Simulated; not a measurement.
# Pr4O7, PBE: a self-consistent calculation at fixed positions

Program: an electronic-structure code (development build), plane waves with its own PAW datasets. The cell is a crystal's, with a point defect. It was generated, and needn't be a real material.

## Input

Lengths are in Å, energies in eV and positions fractional. Keys for the starting density, mixing and convergence are left out.

```yaml
crystal:
  lattice:
    - [5.573815, -0.103596, 0.140193]
    - [-0.103596, 5.385058, 0.146797]
    - [0.140193, 0.146797, 5.32452]
  atoms:
    - { symbol: Pr, position: [0.003789, 0.007559, 0.995368] }
    - { symbol: Pr, position: [0.505579, 0.494072, 0.000883] }
    - { symbol: Pr, position: [0.505279, 0.993795, 0.502257] }
    - { symbol: Pr, position: [0.996434, 0.504286, 0.500323] }
    - { symbol: O, position: [0.255815, 0.246174, 0.246596] }
    - { symbol: O, position: [0.753676, 0.252694, 0.246279] }
    - { symbol: O, position: [0.255088, 0.753623, 0.247945] }
    - { symbol: O, position: [0.744496, 0.747818, 0.255446] }
    - { symbol: O, position: [0.242383, 0.248722, 0.748047] }
    - { symbol: O, position: [0.751812, 0.24792, 0.738513] }
    - { symbol: O, position: [0.748192, 0.754856, 0.755009] }
kpoints:
  mp_grid: { grid: [3, 4, 4], shift: [0.0, 0.0, 0.5] }
magnetization:
  spin_polarized: false
scf:
  occupations: { method: fermi_dirac }
  lower_state_search: "off"
hamiltonian:
  pseudopotentials: { kind: paw }
  xc: pbe
basis:
  ecutwfc: 420
```

## Result

- Free energy: -31726.8989 eV per cell, -2884.2635 eV per atom (its zero depends on the PAW datasets)
- Energy extrapolated to zero smearing: -31726.2309 eV per cell
- Valence electrons: 94
- k-points at the start of the run: 24
- Spin: not polarised

Electrons near each atom are the smooth valence density's integral over a sphere (radii in Å: Pr 1.40, O 0.95). The spheres may overlap, only waves up to 11 Å⁻¹ are summed, and the values aren't ionic charges.

| Atom | Electrons |
|---|---|
| Pr 1 | 10.58 |
| Pr 2 | 10.58 |
| Pr 3 | 10.54 |
| Pr 4 | 10.57 |
| O 5 | 5.67 |
| O 6 | 5.68 |
| O 7 | 5.67 |
| O 8 | 5.68 |
| O 9 | 5.69 |
| O 10 | 5.70 |
| O 11 | 5.69 |

Long-wave Fourier components of the smooth valence density, as its integral over the cell times exp(-iG·r), in electrons:

| h k l | d, Å | Re | Im |
|---|---|---|---|
| 1 0 0 | 5.565 | -0.18 | 6.34 |
| 0 1 0 | 5.376 | 0.37 | -5.84 |
| 0 0 1 | 5.313 | -0.17 | -5.31 |
| 1 0 1 | 3.949 | -5.26 | 0.11 |
| 1 -1 0 | 3.946 | 5.25 | 0.23 |
| 0 1 1 | 3.890 | 5.23 | -0.35 |
| 1 1 0 | 3.791 | -5.18 | -1.37 |
| 1 0 -1 | 3.745 | 5.11 | -1.52 |
| 0 1 -1 | 3.677 | -5.09 | -1.35 |
| 1 1 1 | 3.203 | 23.9 | -5.09 |
| 1 -1 -1 | 3.174 | 25.0 | -5.21 |
| 1 -1 1 | 3.162 | 23.7 | 4.32 |
| 1 1 -1 | 2.981 | 22.4 | 4.13 |
| 2 0 0 | 2.782 | -10.2 | -0.62 |

This state isn't known to be the ground state.
